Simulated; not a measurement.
# Ga4Y2F3KMn, PBE: a self-consistent calculation at fixed positions

Program: an electronic-structure code (development build), plane waves with its own PAW datasets. The cell is a stack of two films. It was generated, and needn't be a real material.

## Input

Lengths are in Å, energies in eV and positions fractional. Keys for the starting density, mixing and convergence are left out.

```yaml
crystal:
  lattice:
    - [4.203374, 0.101946, -0.030549]
    - [-0.100661, -4.099575, 0.014669]
    - [-0.087816, -0.042707, 11.999271]
  atoms:
    - { symbol: Ga, position: [0.01291, 0.671166, 0.252378] }
    - { symbol: Ga, position: [0.478495, 0.711428, 0.532986] }
    - { symbol: Ga, position: [0.511713, 0.702215, 0.148867] }
    - { symbol: Ga, position: [0.003629, 0.709832, 0.452968] }
    - { symbol: "Y", position: [0.004316, 0.19347, 0.060125] }
    - { symbol: "Y", position: [0.560642, 0.212806, 0.360043] }
    - { symbol: F, position: [0.965846, 0.536408, 0.717885] }
    - { symbol: F, position: [0.426242, 0.021718, 0.718555] }
    - { symbol: F, position: [0.984347, 0.041876, 0.893365] }
    - { symbol: K, position: [0.509952, 0.522506, 0.896097] }
    - { symbol: Mn, position: [0.979712, 0.044978, 0.730826] }
kpoints:
  mp_grid: { grid: [4, 5, 2], shift: [0.5, 0.0, 0.0] }
magnetization:
  spin_polarized: false
scf:
  occupations: { method: fermi_dirac }
  lower_state_search: "off"
hamiltonian:
  pseudopotentials: { kind: paw }
  xc: pbe
basis:
  ecutwfc: 420
```

## Result

- Free energy: -30692.1815 eV per cell, -2790.1983 eV per atom (its zero depends on the PAW datasets)
- Energy extrapolated to zero smearing: -30692.0195 eV per cell
- Valence electrons: 119
- k-points at the start of the run: 20
- Spin: not polarised

Electrons near each atom are the smooth valence density's integral over a sphere (radii in Å: Ga 1.40, Y 1.40, F 0.96, K 1.40, Mn 1.40). The spheres may overlap, only waves up to 11 Å⁻¹ are summed, and the values aren't ionic charges.

| Atom | Electrons |
|---|---|
| Ga 1 | 12.30 |
| Ga 2 | 12.10 |
| Ga 3 | 12.20 |
| Ga 4 | 12.40 |
| Y 5 | 8.98 |
| Y 6 | 8.88 |
| F 7 | 6.69 |
| F 8 | 6.70 |
| F 9 | 6.76 |
| K 10 | 7.91 |
| Mn 11 | 14.60 |

Long-wave Fourier components of the smooth valence density, as its integral over the cell times exp(-iG·r), in electrons:

| h k l | d, Å | Re | Im |
|---|---|---|---|
| 0 0 1 | 11.998 | -6.47 | 1.68 |
| 0 0 2 | 5.999 | -11.8 | -1.33 |
| 1 0 0 | 4.199 | 12.9 | 1.85 |
| 0 1 0 | 4.096 | 2.15 | 22.7 |
| 0 0 3 | 3.999 | -9.36 | -14.9 |
| 1 0 -1 | 3.981 | 1.15 | -6.32 |
| 1 0 1 | 3.946 | 3.53 | 8.56 |
| 0 1 1 | 3.884 | 16.4 | 1.37 |
| 0 1 -1 | 3.868 | -10.8 | -32.1 |
| 1 0 -2 | 3.464 | -10.4 | -7.83 |
| 1 0 2 | 3.417 | -16.5 | 5.41 |
| 0 1 2 | 3.393 | 1.07 | 4.34 |
| 0 1 -2 | 3.372 | -17.0 | 4.87 |
| 1 -1 0 | 3.006 | 6.03 | 2.65 |

This state isn't known to be the ground state.
